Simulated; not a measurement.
# F8Sc2Li2, r2SCAN: a self-consistent calculation at fixed positions

Program: an electronic-structure code (development build), plane waves with its own PAW datasets. The cell matches entry 1535796 of the Crystallography Open Database, at 1.036 times its volume per atom.

## Input

Lengths are in Å, energies in eV and positions fractional. Keys for the starting density, mixing and convergence are left out.

```yaml
crystal:
  lattice:
    - [-2.52010907, 2.52010907, 5.09779925]
    - [2.52010907, -2.52010907, 5.09779925]
    - [2.52010907, 2.52010907, -5.09779925]
  atoms:
    - { symbol: F, position: [0.119, 0.3324, 0.3654] }
    - { symbol: F, position: [0.8324, 0.967, 0.2134] }
    - { symbol: F, position: [0.467, 0.7536, 0.1346] }
    - { symbol: F, position: [0.2536, 0.619, 0.2866] }
    - { symbol: F, position: [0.881, 0.6676, 0.6346] }
    - { symbol: F, position: [0.1676, 0.033, 0.7866] }
    - { symbol: F, position: [0.533, 0.2464, 0.8654] }
    - { symbol: F, position: [0.7464, 0.381, 0.7134] }
    - { symbol: Sc, position: [0.875, 0.625, 0.25] }
    - { symbol: Sc, position: [0.125, 0.375, 0.75] }
    - { symbol: Li, position: [0.375, 0.125, 0.25] }
    - { symbol: Li, position: [0.625, 0.875, 0.75] }
kpoints:
  mp_grid: { grid: [4, 4, 5], shift: [0.0, 0.0, 0.0] }
magnetization:
  spin_polarized: false
scf:
  occupations: { method: fermi_dirac }
  lower_state_search: "off"
hamiltonian:
  pseudopotentials: { kind: paw }
  xc: r2scan
total_charge: 2
basis:
  ecutwfc: 500
```

## Result

- Free energy: -11196.7703 eV per cell, -933.0642 eV per atom (its zero depends on the PAW datasets)
- Energy extrapolated to zero smearing: -11196.5552 eV per cell
- Valence electrons: 82
- k-points at the start of the run: 42
- Spin: not polarised

Electrons near each atom are the smooth valence density's integral over a sphere (radii in Å: F 0.96, Sc 1.40, Li 1.40). The spheres may overlap, only waves up to 11 Å⁻¹ are summed, and the values aren't ionic charges.

| Atom | Electrons |
|---|---|
| F 1 | 6.64 |
| F 2 | 6.64 |
| F 3 | 6.64 |
| F 4 | 6.64 |
| F 5 | 6.64 |
| F 6 | 6.64 |
| F 7 | 6.64 |
| F 8 | 6.64 |
| Sc 9 | 9.49 |
| Sc 10 | 9.49 |
| Li 11 | 3.64 |
| Li 12 | 3.64 |

Long-wave Fourier components of the smooth valence density, as its integral over the cell times exp(-iG·r), in electrons:

| h k l | d, Å | Re | Im |
|---|---|---|---|
| 0 1 0 | 4.518 | -10.9 | 0.00 |
| 0 1 -1 | 4.518 | -10.9 | 0.00 |
| 1 0 0 | 4.518 | 10.9 | 0.00 |
| 1 0 -1 | 4.518 | -10.9 | 0.00 |
| 0 2 -1 | 2.921 | 13.2 | 0.00 |
| 1 1 0 | 2.921 | -13.2 | 0.00 |
| 1 1 -2 | 2.921 | 13.2 | 0.00 |
| 2 0 -1 | 2.921 | -13.2 | 0.00 |
| 1 2 -2 | 2.818 | 4.90 | 0.00 |
| 1 2 -1 | 2.818 | -4.90 | 0.00 |
| 2 1 -2 | 2.818 | -4.90 | 0.00 |
| 2 1 -1 | 2.818 | -4.90 | 0.00 |
| 2 2 -2 | 2.549 | 4.50 | 0.00 |
| 1 -1 1 | 2.520 | 14.5 | 0.00 |

This state isn't known to be the ground state.
